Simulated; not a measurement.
# Te2Ba2O2Ni, r2SCAN: a self-consistent calculation at fixed positions

Program: an electronic-structure code (development build), plane waves with its own PAW datasets. The cell is a known structure type with other elements put in, at an estimated volume. It was generated, and needn't be a real material.

## Input

Lengths are in Å, energies in eV and positions fractional. Keys for the starting density, mixing and convergence are left out.

```yaml
crystal:
  lattice:
    - [0.0, 4.565754, 0.0]
    - [4.565754, 0.0, 0.0]
    - [2.282877, 2.282877, -7.745558]
  atoms:
    - { symbol: Te, position: [0.75, 0.25, 0.5] }
    - { symbol: Te, position: [0.25, 0.75, 0.5] }
    - { symbol: Ba, position: [0.3652, 0.3652, 0.2696] }
    - { symbol: Ba, position: [0.6348, 0.6348, 0.7304] }
    - { symbol: O, position: [0.5, 0.0, 0.0] }
    - { symbol: O, position: [0.0, 0.5, 0.0] }
    - { symbol: Ni, position: [0.0, 0.0, 0.0] }
kpoints:
  mp_grid: { grid: [4, 4, 3], shift: [0.0, 0.0, 0.0] }
magnetization:
  spin_polarized: false
scf:
  occupations: { method: fermi_dirac }
  lower_state_search: "off"
hamiltonian:
  pseudopotentials: { kind: paw }
  xc: r2scan
basis:
  ecutwfc: 500
```

## Result

- Free energy: -32898.3154 eV per cell, -4699.7593 eV per atom (its zero depends on the PAW datasets)
- Energy extrapolated to zero smearing: -32898.2054 eV per cell
- Valence electrons: 82
- k-points at the start of the run: 17
- Spin: not polarised

Electrons near each atom are the smooth valence density's integral over a sphere (radii in Å: Te 1.40, Ba 1.40, O 0.95, Ni 1.38). The spheres may overlap, only waves up to 11 Å⁻¹ are summed, and the values aren't ionic charges.

| Atom | Electrons |
|---|---|
| Te 1 | 14.39 |
| Te 2 | 14.39 |
| Ba 3 | 7.58 |
| Ba 4 | 7.58 |
| O 5 | 5.44 |
| O 6 | 5.44 |
| Ni 7 | 16.90 |

Long-wave Fourier components of the smooth valence density, as its integral over the cell times exp(-iG·r), in electrons:

| h k l | d, Å | Re | Im |
|---|---|---|---|
| 0 0 1 | 7.746 | -2.33 | 0.00 |
| 0 1 0 | 4.380 | 7.79 | 0.00 |
| 0 1 1 | 4.380 | 7.79 | 0.00 |
| 1 0 0 | 4.380 | 7.79 | 0.00 |
| 1 0 1 | 4.380 | 7.79 | 0.00 |
| 0 0 2 | 3.873 | 38.2 | 0.00 |
| 0 1 2 | 3.420 | 21.3 | 0.00 |
| 0 1 -1 | 3.420 | 21.3 | 0.00 |
| 1 0 2 | 3.420 | 21.3 | 0.00 |
| 1 0 -1 | 3.420 | 21.3 | 0.00 |
| 1 1 1 | 3.228 | -7.86 | 0.00 |
| 1 -1 0 | 3.228 | -7.86 | 0.00 |
| 1 1 0 | 2.980 | 22.4 | 0.00 |
| 1 1 2 | 2.980 | 22.4 | 0.00 |

This state isn't known to be the ground state.
